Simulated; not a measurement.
# YI2, a composed functional: a self-consistent calculation at fixed positions

Program: an electronic-structure code (development build), plane waves with its own PAW datasets. The cell is a known structure type with other elements put in, then strained and with its atoms displaced. It was generated, and needn't be a real material.

## Input

Lengths are in Å, energies in eV and positions fractional. Keys for the starting density, mixing and convergence are left out.

```yaml
crystal:
  lattice:
    - [0.055279, 3.855077, -0.076098]
    - [3.915919, 0.055279, -0.113474]
    - [2.187693, 2.090707, -7.090441]
  atoms:
    - { symbol: "Y", position: [0.996939, 0.024796, 0.97664] }
    - { symbol: I, position: [0.315573, 0.401421, 0.25706] }
    - { symbol: I, position: [0.606405, 0.616537, 0.742074] }
kpoints:
  mp_grid: { grid: [5, 5, 3], shift: [0.5, 0.5, 0.0] }
magnetization:
  spin_polarized: false
scf:
  occupations: { method: fermi_dirac }
  lower_state_search: "off"
hamiltonian:
  pseudopotentials: { kind: paw }
  xc: { exchange: rpbe, correlation: pbe }
basis:
  ecutwfc: 420
```

## Result

- Free energy: -18902.7664 eV per cell, -6300.9221 eV per atom (its zero depends on the PAW datasets)
- Energy extrapolated to zero smearing: -18902.7400 eV per cell
- Valence electrons: 45
- k-points at the start of the run: 38
- Spin: not polarised

Electrons near each atom are the smooth valence density's integral over a sphere (radii in Å: Y 1.40, I 1.40). The spheres may overlap, only waves up to 11 Å⁻¹ are summed, and the values aren't ionic charges.

| Atom | Electrons |
|---|---|
| Y 1 | 8.81 |
| I 2 | 15.12 |
| I 3 | 15.17 |

Long-wave Fourier components of the smooth valence density, as its integral over the cell times exp(-iG·r), in electrons:

| h k l | d, Å | Re | Im |
|---|---|---|---|
| 0 0 1 | 6.983 | 7.69 | 1.31 |
| 0 1 1 | 3.822 | -7.64 | 0.71 |
| 1 0 1 | 3.750 | -11.3 | -3.43 |
| 0 1 0 | 3.711 | -12.3 | 0.04 |
| 1 0 0 | 3.678 | -7.69 | -3.42 |
| 0 0 2 | 3.491 | -16.7 | 1.71 |
| 0 1 2 | 3.082 | 22.7 | -0.12 |
| 1 0 2 | 3.025 | 18.5 | 5.08 |
| 1 0 -1 | 2.914 | 20.7 | 3.22 |
| 0 1 -1 | 2.913 | 17.8 | -2.28 |
| 1 1 1 | 2.781 | 23.2 | 3.61 |
| 1 -1 0 | 2.708 | 21.5 | 6.08 |
| 1 1 2 | 2.647 | 3.07 | 0.43 |
| 1 -1 -1 | 2.536 | -0.44 | -1.31 |

This state isn't known to be the ground state.
